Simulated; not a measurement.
# O8TaRb3, a composed functional: a self-consistent calculation at fixed positions

Program: an electronic-structure code (development build), plane waves with its own PAW datasets. The cell matches entry 1539332 of the Crystallography Open Database, at 1.049 times its volume per atom.

## Input

Lengths are in Å, energies in eV and positions fractional. Keys for the starting density, mixing and convergence are left out.

```yaml
crystal:
  lattice:
    - [-3.586776, 3.586776, 4.099898]
    - [3.586776, -3.586776, 4.099898]
    - [3.586776, 3.586776, -4.099898]
  atoms:
    - { symbol: O, position: [0.339, 0.339, 0.272] }
    - { symbol: O, position: [0.661, 0.933, 0.0] }
    - { symbol: O, position: [0.067, 0.067, 0.728] }
    - { symbol: O, position: [0.933, 0.661, 0.0] }
    - { symbol: Ta, position: [0.0, 0.0, 0.0] }
    - { symbol: Rb, position: [0.5, 0.5, 0.0] }
    - { symbol: O, position: [0.272, 0.272, 0.428] }
    - { symbol: O, position: [0.728, 0.156, 0.0] }
    - { symbol: O, position: [0.844, 0.844, 0.572] }
    - { symbol: O, position: [0.156, 0.728, 0.0] }
    - { symbol: Rb, position: [0.75, 0.25, 0.5] }
    - { symbol: Rb, position: [0.25, 0.75, 0.5] }
kpoints:
  mp_grid: { grid: [4, 4, 4], shift: [0.5, 0.5, 0.5] }
magnetization:
  spin_polarized: false
scf:
  occupations: { method: fermi_dirac, width: 0.1283 }
  lower_state_search: "off"
hamiltonian:
  pseudopotentials: { kind: paw }
  xc: { exchange: { rpw86: 0.18, slater: 0.82 }, correlation: pbe }
basis:
  ecutwfc: 420
```

## Result

- Free energy: -23562.3969 eV per cell, -1963.5331 eV per atom (its zero depends on the PAW datasets)
- Energy extrapolated to zero smearing: -23562.3960 eV per cell
- Valence electrons: 88
- k-points at the start of the run: 11
- Spin: not polarised

Electrons near each atom are the smooth valence density's integral over a sphere (radii in Å: O 0.95, Ta 1.40, Rb 1.40). The spheres may overlap, only waves up to 11 Å⁻¹ are summed, and the values aren't ionic charges.

| Atom | Electrons |
|---|---|
| O 1 | 5.68 |
| O 2 | 5.68 |
| O 3 | 5.68 |
| O 4 | 5.68 |
| Ta 5 | 11.14 |
| Rb 6 | 7.45 |
| O 7 | 5.65 |
| O 8 | 5.65 |
| O 9 | 5.65 |
| O 10 | 5.65 |
| Rb 11 | 7.47 |
| Rb 12 | 7.47 |

Long-wave Fourier components of the smooth valence density, as its integral over the cell times exp(-iG·r), in electrons:

| h k l | d, Å | Re | Im |
|---|---|---|---|
| 0 1 0 | 5.399 | 11.9 | 0.00 |
| 0 1 -1 | 5.399 | 11.9 | 0.00 |
| 1 0 0 | 5.399 | 11.9 | 0.00 |
| 1 0 -1 | 5.399 | 11.9 | 0.00 |
| 0 0 1 | 5.072 | 13.5 | 0.00 |
| 1 -1 0 | 5.072 | 13.5 | 0.00 |
| 1 1 -1 | 4.100 | 0.95 | 0.00 |
| 1 -1 1 | 3.587 | 2.96 | 0.00 |
| 1 -1 -1 | 3.587 | 2.96 | 0.00 |
| 0 2 -1 | 3.189 | 14.4 | -16.9 |
| 1 1 0 | 3.189 | 14.4 | 16.9 |
| 1 1 -2 | 3.189 | 14.4 | 16.9 |
| 2 0 -1 | 3.189 | 14.4 | -16.9 |
| 0 1 1 | 2.988 | -1.42 | 14.9 |

This state isn't known to be the ground state.
